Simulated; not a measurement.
# LuNaS2, PBE0 with spin-orbit coupling: a self-consistent calculation at fixed positions

Program: an electronic-structure code (development build), plane waves with its own PAW datasets. The cell matches entry 2019541 of the Crystallography Open Database, at 1.035 times its volume per atom.

## Input

Lengths are in Å, energies in eV and positions fractional. Keys for the starting density, mixing and convergence are left out.

```yaml
crystal:
  lattice:
    - [3.936341, 0.0, 0.0]
    - [-1.96817, 3.408973, 0.0]
    - [0.0, -2.272645, 6.693944]
  atoms:
    - { symbol: Lu, position: [0.5, 0.0, 0.5] }
    - { symbol: Na, position: [0.0, 0.0, 0.0] }
    - { symbol: S, position: [0.24146, 0.48292, 0.72438] }
    - { symbol: S, position: [0.75854, 0.51708, 0.27562] }
kpoints:
  mp_grid: { grid: [3, 3, 2], shift: [0, 0, 0] }
magnetization:
  noncollinear: true
  spin_orbit: true
scf:
  occupations: { method: gaussian, width: 0.1413 }
hamiltonian:
  pseudopotentials: { kind: paw_fr }
  xc: pbe0
basis:
  ecutwfc: 420
```

## Result

The hybrid ran on the mesh above. Its free energy and density were then corrected to a 5×6×3 mesh, by adding the change that a PBE run showed between the two meshes.

- Free energy: -18031.3899 eV per cell, -4507.8475 eV per atom (its zero depends on the PAW datasets)
- Valence electrons: 46
- k-points at the start of the run: 8
- Spin: spinor wavefunctions, with every site's spin moment under 0.01 μB

Electrons near each atom are the smooth valence density's integral over a sphere (radii in Å: Lu 1.40, Na 1.40, S 1.32). The spheres may overlap, only waves up to 11 Å⁻¹ are summed, and the values aren't ionic charges.

| Atom | Electrons |
|---|---|
| Lu 1 | 22.77 |
| Na 2 | 8.24 |
| S 3 | 5.43 |
| S 4 | 5.43 |

Long-wave Fourier components of the smooth valence density, as its integral over the cell times exp(-iG·r), in electrons:

| h k l | d, Å | Re | Im |
|---|---|---|---|
| 0 0 1 | 6.694 | -16.1 | 0.00 |
| 0 1 -1 | 3.361 | -10.9 | 0.00 |
| 1 0 0 | 3.361 | -10.9 | 0.00 |
| 1 -1 0 | 3.361 | -10.9 | 0.00 |
| 0 0 2 | 3.347 | 19.1 | 0.00 |
| 0 1 0 | 3.228 | 18.6 | 0.00 |
| 1 0 -1 | 3.228 | 18.6 | 0.00 |
| 1 -1 1 | 3.228 | 18.6 | 0.00 |
| 0 1 -2 | 2.820 | 27.7 | 0.00 |
| 1 0 1 | 2.820 | 27.7 | 0.00 |
| 1 -1 -1 | 2.820 | 27.7 | 0.00 |
| 0 1 1 | 2.599 | -8.32 | 0.00 |
| 1 0 -2 | 2.599 | -8.32 | 0.00 |
| 1 -1 2 | 2.599 | -8.32 | 0.00 |

This state isn't known to be the ground state.
